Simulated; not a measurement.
# W2Nd2O8, a composed functional: a self-consistent calculation at fixed positions

Program: an electronic-structure code (development build), plane waves with its own PAW datasets. The cell is a known structure type with other elements put in, then strained and with its atoms displaced. It was generated, and needn't be a real material.

## Input

Lengths are in Å, energies in eV and positions fractional. Keys for the starting density, mixing and convergence are left out.

```yaml
crystal:
  lattice:
    - [5.344391, 0.055228, -0.206875]
    - [0.064324, 6.371622, -0.185301]
    - [-0.347485, -0.161871, 4.99129]
  atoms:
    - { symbol: W, position: [0.999563, 0.179201, 0.253898] }
    - { symbol: W, position: [0.002629, 0.82271, 0.751385] }
    - { symbol: Nd, position: [0.503501, 0.692453, 0.249044] }
    - { symbol: Nd, position: [0.497699, 0.309177, 0.749726] }
    - { symbol: O, position: [0.19802, 0.09212, 0.954168] }
    - { symbol: O, position: [0.799595, 0.100116, 0.556237] }
    - { symbol: O, position: [0.798067, 0.903592, 0.045975] }
    - { symbol: O, position: [0.208827, 0.905387, 0.444285] }
    - { symbol: O, position: [0.246322, 0.370745, 0.388435] }
    - { symbol: O, position: [0.757641, 0.373784, 0.125811] }
    - { symbol: O, position: [0.757942, 0.630429, 0.615943] }
    - { symbol: O, position: [0.238404, 0.626279, 0.890197] }
kpoints:
  mp_grid: { grid: [4, 3, 4], shift: [0.0, 0.5, 0.0] }
magnetization:
  spin_polarized: false
scf:
  occupations: { method: fermi_dirac, width: 0.0511 }
  lower_state_search: standard
hamiltonian:
  pseudopotentials: { kind: paw }
  xc: { exchange: r2scan, correlation: pbe }
basis:
  ecutwfc: 500
```

## Result

- Free energy: -40033.6645 eV per cell, -3336.1387 eV per atom (its zero depends on the PAW datasets)
- Energy extrapolated to zero smearing: -40033.5393 eV per cell
- Valence electrons: 104
- k-points at the start of the run: 26
- Spin: not polarised

Electrons near each atom are the smooth valence density's integral over a sphere (radii in Å: W 1.40, Nd 1.40, O 0.95). The spheres may overlap, only waves up to 11 Å⁻¹ are summed, and the values aren't ionic charges.

| Atom | Electrons |
|---|---|
| W 1 | 12.94 |
| W 2 | 12.93 |
| Nd 3 | 11.62 |
| Nd 4 | 11.61 |
| O 5 | 5.76 |
| O 6 | 5.74 |
| O 7 | 5.76 |
| O 8 | 5.72 |
| O 9 | 5.82 |
| O 10 | 5.82 |
| O 11 | 5.81 |
| O 12 | 5.82 |

Long-wave Fourier components of the smooth valence density, as its integral over the cell times exp(-iG·r), in electrons:

| h k l | d, Å | Re | Im |
|---|---|---|---|
| 0 1 0 | 6.362 | 5.00 | -0.02 |
| 1 0 0 | 5.317 | 8.40 | -0.11 |
| 0 0 1 | 4.968 | -0.12 | -0.29 |
| 1 1 0 | 4.110 | 18.8 | -0.38 |
| 1 -1 0 | 4.050 | 18.9 | -0.16 |
| 0 1 -1 | 4.035 | 6.58 | 0.66 |
| 1 0 -1 | 3.841 | 0.30 | -0.41 |
| 0 1 1 | 3.806 | -6.16 | 1.09 |
| 1 0 1 | 3.450 | 0.36 | 0.15 |
| 1 1 -1 | 3.375 | 29.2 | 0.56 |
| 1 -1 -1 | 3.208 | -26.1 | -0.35 |
| 0 2 0 | 3.181 | -13.9 | 0.21 |
| 1 -1 1 | 3.074 | 24.1 | 0.19 |
| 1 1 1 | 2.993 | -24.5 | 0.55 |

This state isn't known to be the ground state.
